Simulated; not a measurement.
# Se4Ag2Y2, a composed functional: a self-consistent calculation at fixed positions

Program: an electronic-structure code (development build), plane waves with its own PAW datasets. The cell is a known structure type with other elements put in, at an estimated volume. It was generated, and needn't be a real material.

## Input

Lengths are in Å, energies in eV and positions fractional. Keys for the starting density, mixing and convergence are left out.

```yaml
crystal:
  lattice:
    - [2.911528, 2.942959, 0.0]
    - [2.911528, -2.942959, 0.0]
    - [0.0, 0.0, -10.670559]
  atoms:
    - { symbol: Se, position: [0.25, 0.25, 0.0] }
    - { symbol: Se, position: [0.75, 0.75, 0.0] }
    - { symbol: Ag, position: [0.25, 0.25, 0.5] }
    - { symbol: Ag, position: [0.75, 0.75, 0.5] }
    - { symbol: "Y", position: [0.25, 0.75, 0.76584] }
    - { symbol: "Y", position: [0.75, 0.25, 0.23416] }
    - { symbol: Se, position: [0.25, 0.75, 0.3414] }
    - { symbol: Se, position: [0.75, 0.25, 0.6586] }
kpoints:
  mp_grid: { grid: [4, 4, 2], shift: [0.0, 0.0, 0.0] }
magnetization:
  spin_polarized: false
scf:
  occupations: { method: fermi_dirac, width: 0.0741 }
  lower_state_search: "off"
hamiltonian:
  pseudopotentials: { kind: paw }
  xc: { exchange: r2scan, correlation: pbesol }
basis:
  ecutwfc: 500
```

## Result

- Free energy: -44900.5883 eV per cell, -5612.5735 eV per atom (its zero depends on the PAW datasets)
- Energy extrapolated to zero smearing: -44900.5317 eV per cell
- Valence electrons: 124
- k-points at the start of the run: 14
- Spin: not polarised

Electrons near each atom are the smooth valence density's integral over a sphere (radii in Å: Se 1.40, Ag 1.40, Y 1.40). The spheres may overlap, only waves up to 11 Å⁻¹ are summed, and the values aren't ionic charges.

| Atom | Electrons |
|---|---|
| Se 1 | 14.92 |
| Se 2 | 14.92 |
| Ag 3 | 18.21 |
| Ag 4 | 18.21 |
| Y 5 | 8.71 |
| Y 6 | 8.71 |
| Se 7 | 15.21 |
| Se 8 | 15.21 |

Long-wave Fourier components of the smooth valence density, as its integral over the cell times exp(-iG·r), in electrons:

| h k l | d, Å | Re | Im |
|---|---|---|---|
| 0 0 1 | 10.671 | -20.4 | 0.00 |
| 0 0 2 | 5.335 | 33.5 | 0.00 |
| 0 1 1 | 3.859 | 7.96 | 0.00 |
| 0 1 -1 | 3.859 | -7.96 | 0.00 |
| 1 0 1 | 3.859 | -7.96 | 0.00 |
| 1 0 -1 | 3.859 | 7.96 | 0.00 |
| 0 0 3 | 3.557 | 16.0 | 0.00 |
| 0 1 2 | 3.271 | -23.2 | 0.00 |
| 0 1 -2 | 3.271 | 23.2 | 0.00 |
| 1 0 2 | 3.271 | 23.2 | 0.00 |
| 1 0 -2 | 3.271 | -23.2 | 0.00 |
| 1 -1 0 | 2.943 | 14.8 | 0.00 |
| 1 1 0 | 2.912 | -14.8 | 0.00 |
| 1 -1 1 | 2.837 | 7.14 | 0.00 |

This state isn't known to be the ground state.
